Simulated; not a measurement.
# Hg6Cs2NaTb, a composed functional: a self-consistent calculation at fixed positions

Program: an electronic-structure code (development build), plane waves with its own PAW datasets. The cell is a known structure type with other elements put in, then strained and with its atoms displaced. It was generated, and needn't be a real material.

## Input

Lengths are in Å, energies in eV and positions fractional. Keys for the starting density, mixing and convergence are left out.

```yaml
crystal:
  lattice:
    - [0.059851, 5.226273, 5.186426]
    - [5.250791, -0.031487, 5.277763]
    - [5.272873, 5.339692, -0.053568]
  atoms:
    - { symbol: Hg, position: [0.749069, 0.24471, 0.251999] }
    - { symbol: Hg, position: [0.248287, 0.758786, 0.245643] }
    - { symbol: Hg, position: [0.259649, 0.742895, 0.744033] }
    - { symbol: Hg, position: [0.743655, 0.25383, 0.748223] }
    - { symbol: Hg, position: [0.247374, 0.255646, 0.750492] }
    - { symbol: Hg, position: [0.753199, 0.740838, 0.259898] }
    - { symbol: Cs, position: [0.232927, 0.251833, 0.259162] }
    - { symbol: Cs, position: [0.749694, 0.753086, 0.751439] }
    - { symbol: Na, position: [0.497282, 0.508865, 0.495861] }
    - { symbol: Tb, position: [0.990544, 0.99415, 0.002575] }
kpoints:
  mp_grid: { grid: [3, 3, 3], shift: [0.5, 0.0, 0.5] }
magnetization:
  spin_polarized: false
scf:
  occupations: { method: fermi_dirac }
  lower_state_search: standard
hamiltonian:
  pseudopotentials: { kind: paw }
  xc: { exchange: r2scan, correlation: pbe }
basis:
  ecutwfc: 500
```

## Result

- Free energy: -105762.7412 eV per cell, -10576.2741 eV per atom (its zero depends on the PAW datasets)
- Energy extrapolated to zero smearing: -105762.5886 eV per cell
- Valence electrons: 166
- k-points at the start of the run: 14
- Spin: not polarised

Electrons near each atom are the smooth valence density's integral over a sphere (radii in Å: Hg 1.40, Cs 1.40, Na 1.40, Tb 1.40). The spheres may overlap, only waves up to 11 Å⁻¹ are summed, and the values aren't ionic charges.

| Atom | Electrons |
|---|---|
| Hg 1 | 18.68 |
| Hg 2 | 18.68 |
| Hg 3 | 18.68 |
| Hg 4 | 18.68 |
| Hg 5 | 18.65 |
| Hg 6 | 18.71 |
| Cs 7 | 6.72 |
| Cs 8 | 6.72 |
| Na 9 | 8.84 |
| Tb 10 | 17.31 |

Long-wave Fourier components of the smooth valence density, as its integral over the cell times exp(-iG·r), in electrons:

| h k l | d, Å | Re | Im |
|---|---|---|---|
| 0 0 1 | 6.149 | 6.38 | -0.44 |
| 0 1 0 | 6.115 | 7.10 | 1.01 |
| 1 1 1 | 6.067 | 7.20 | 1.40 |
| 1 0 0 | 5.976 | 7.90 | 0.88 |
| 1 0 1 | 5.297 | 45.4 | -2.42 |
| 1 1 0 | 5.257 | 45.4 | 0.33 |
| 0 1 1 | 5.231 | 45.5 | -2.49 |
| 0 1 -1 | 3.784 | 0.06 | 1.51 |
| 1 1 2 | 3.752 | -0.12 | -2.71 |
| 1 2 1 | 3.722 | -0.15 | -1.49 |
| 1 0 -1 | 3.694 | -0.16 | 2.12 |
| 1 -1 0 | 3.693 | -0.06 | 1.08 |
| 2 1 1 | 3.681 | -0.24 | 2.14 |
| 1 0 2 | 3.224 | 2.78 | -0.01 |

This state isn't known to be the ground state.
